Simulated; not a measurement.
# Ag2Ga2BrBe, PBE: a self-consistent calculation at fixed positions

Program: an electronic-structure code (development build), plane waves with its own PAW datasets. The cell is a crystal's, with a point defect. It was generated, and needn't be a real material.

## Input

Lengths are in Å, energies in eV and positions fractional. Keys for the starting density, mixing and convergence are left out.

```yaml
crystal:
  lattice:
    - [4.01279, -0.067181, -0.07963]
    - [-0.067181, 3.829538, -0.059502]
    - [-0.144592, -0.108043, 7.090864]
  atoms:
    - { symbol: Ag, position: [0.000553, 0.516127, 0.197349] }
    - { symbol: Ag, position: [0.494154, 0.003298, 0.800218] }
    - { symbol: Ga, position: [0.004747, 0.00637, 0.000977] }
    - { symbol: Ga, position: [0.499403, 0.48808, 0.996537] }
    - { symbol: Br, position: [0.999975, 0.492942, 0.64488] }
    - { symbol: Be, position: [0.49902, 0.996941, 0.346674] }
kpoints:
  mp_grid: { grid: [5, 5, 3], shift: [0.0, 0.5, 0.0] }
magnetization:
  spin_polarized: false
scf:
  occupations: { method: fermi_dirac }
  lower_state_search: "off"
hamiltonian:
  pseudopotentials: { kind: paw }
  xc: pbe
basis:
  ecutwfc: 420
```

## Result

- Free energy: -25618.9439 eV per cell, -4269.8240 eV per atom (its zero depends on the PAW datasets)
- Energy extrapolated to zero smearing: -25618.9012 eV per cell
- Valence electrons: 73
- k-points at the start of the run: 38
- Spin: not polarised

Electrons near each atom are the smooth valence density's integral over a sphere (radii in Å: Ag 1.40, Ga 1.40, Br 1.40, Be 1.31). The spheres may overlap, only waves up to 11 Å⁻¹ are summed, and the values aren't ionic charges.

| Atom | Electrons |
|---|---|
| Ag 1 | 18.36 |
| Ag 2 | 18.37 |
| Ga 3 | 12.47 |
| Ga 4 | 12.49 |
| Br 5 | 6.04 |
| Be 6 | 1.15 |

Long-wave Fourier components of the smooth valence density, as its integral over the cell times exp(-iG·r), in electrons:

| h k l | d, Å | Re | Im |
|---|---|---|---|
| 0 0 1 | 7.084 | 30.6 | 3.68 |
| 1 0 0 | 4.008 | 3.43 | -0.94 |
| 0 1 0 | 3.826 | -3.19 | -0.16 |
| 1 0 -1 | 3.552 | -2.16 | 22.8 |
| 0 0 2 | 3.542 | -3.71 | -2.98 |
| 1 0 1 | 3.429 | -1.25 | -23.5 |
| 0 1 -1 | 3.412 | -0.06 | -23.0 |
| 0 1 1 | 3.323 | 3.35 | 21.4 |
| 1 -1 0 | 2.818 | -9.19 | -2.29 |
| 1 1 0 | 2.720 | -8.70 | 0.98 |
| 1 0 -2 | 2.710 | -0.43 | 17.2 |
| 0 1 -2 | 2.642 | -0.62 | -17.3 |
| 1 -1 -1 | 2.623 | 11.4 | 0.34 |
| 1 -1 1 | 2.613 | 10.4 | -2.60 |

This state isn't known to be the ground state.
